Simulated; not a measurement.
# O4V2, PBE0: a self-consistent calculation at fixed positions

Program: an electronic-structure code (development build), plane waves with its own PAW datasets. The cell is a known structure type with other elements put in, at an estimated volume. It was generated, and needn't be a real material.

## Input

Lengths are in Å, energies in eV and positions fractional. Keys for the starting density, mixing and convergence are left out.

```yaml
crystal:
  lattice:
    - [4.518075, 0.0, 0.0]
    - [0.0, 4.518075, 0.0]
    - [0.0, 0.0, 3.110014]
  atoms:
    - { symbol: O, position: [0.307, 0.307, 0.0] }
    - { symbol: O, position: [0.193, 0.807, 0.5] }
    - { symbol: O, position: [0.693, 0.693, 0.0] }
    - { symbol: O, position: [0.807, 0.193, 0.5] }
    - { symbol: V, position: [0.0, 0.0, 0.0], spin: 2.0 }
    - { symbol: V, position: [0.5, 0.5, 0.5], spin: 2.0 }
kpoints:
  mp_grid: { grid: [4, 4, 6], shift: [0, 0, 0] }
magnetization:
  spin_polarized: true
scf:
  occupations: { method: fermi_dirac }
hamiltonian:
  pseudopotentials: { kind: paw }
  xc: pbe0
basis:
  ecutwfc: 420
```

## Result

- Free energy: -8096.2403 eV per cell, -1349.3734 eV per atom (its zero depends on the PAW datasets)
- Energy extrapolated to zero smearing: -8096.2403 eV per cell
- Valence electrons: 50
- k-points at the start of the run: 24
- Spin: collinear
- Total spin moment of the cell: about 2.0 μB

Electrons near each atom are the smooth valence density's integral over a sphere (radii in Å: O 0.95, V 1.40). The spheres may overlap, only waves up to 11 Å⁻¹ are summed, and the values aren't ionic charges. The spin moments are the program's own, from other spheres that don't overlap.

| Atom | Electrons | Spin moment, μB |
|---|---|---|
| O 1 | 5.75 | -0.05 |
| O 2 | 5.75 | -0.05 |
| O 3 | 5.75 | -0.05 |
| O 4 | 5.75 | -0.05 |
| V 5 | 12.78 | 0.88 |
| V 6 | 12.78 | 0.88 |

Long-wave Fourier components of the smooth valence density, as its integral over the cell times exp(-iG·r), in electrons:

| h k l | d, Å | Re | Im |
|---|---|---|---|
| 1 1 0 | 3.195 | 19.1 | 0.00 |
| 1 -1 0 | 3.195 | 19.1 | 0.00 |
| 0 1 1 | 2.562 | 8.66 | 0.00 |
| 0 1 -1 | 2.562 | 8.66 | 0.00 |
| 1 0 1 | 2.562 | 8.66 | 0.00 |
| 1 0 -1 | 2.562 | 8.66 | 0.00 |
| 0 2 0 | 2.259 | 2.23 | 0.00 |
| 2 0 0 | 2.259 | 2.23 | 0.00 |
| 1 1 1 | 2.228 | -12.1 | 0.00 |
| 1 1 -1 | 2.228 | -12.1 | 0.00 |
| 1 -1 1 | 2.228 | 12.1 | 0.00 |
| 1 -1 -1 | 2.228 | 12.1 | 0.00 |
| 1 2 0 | 2.021 | 7.72 | 0.00 |
| 1 -2 0 | 2.021 | -7.72 | 0.00 |

This state isn't known to be the ground state. A hybrid can settle in a wrong state on a partly filled d or f shell, so these values are doubtful.
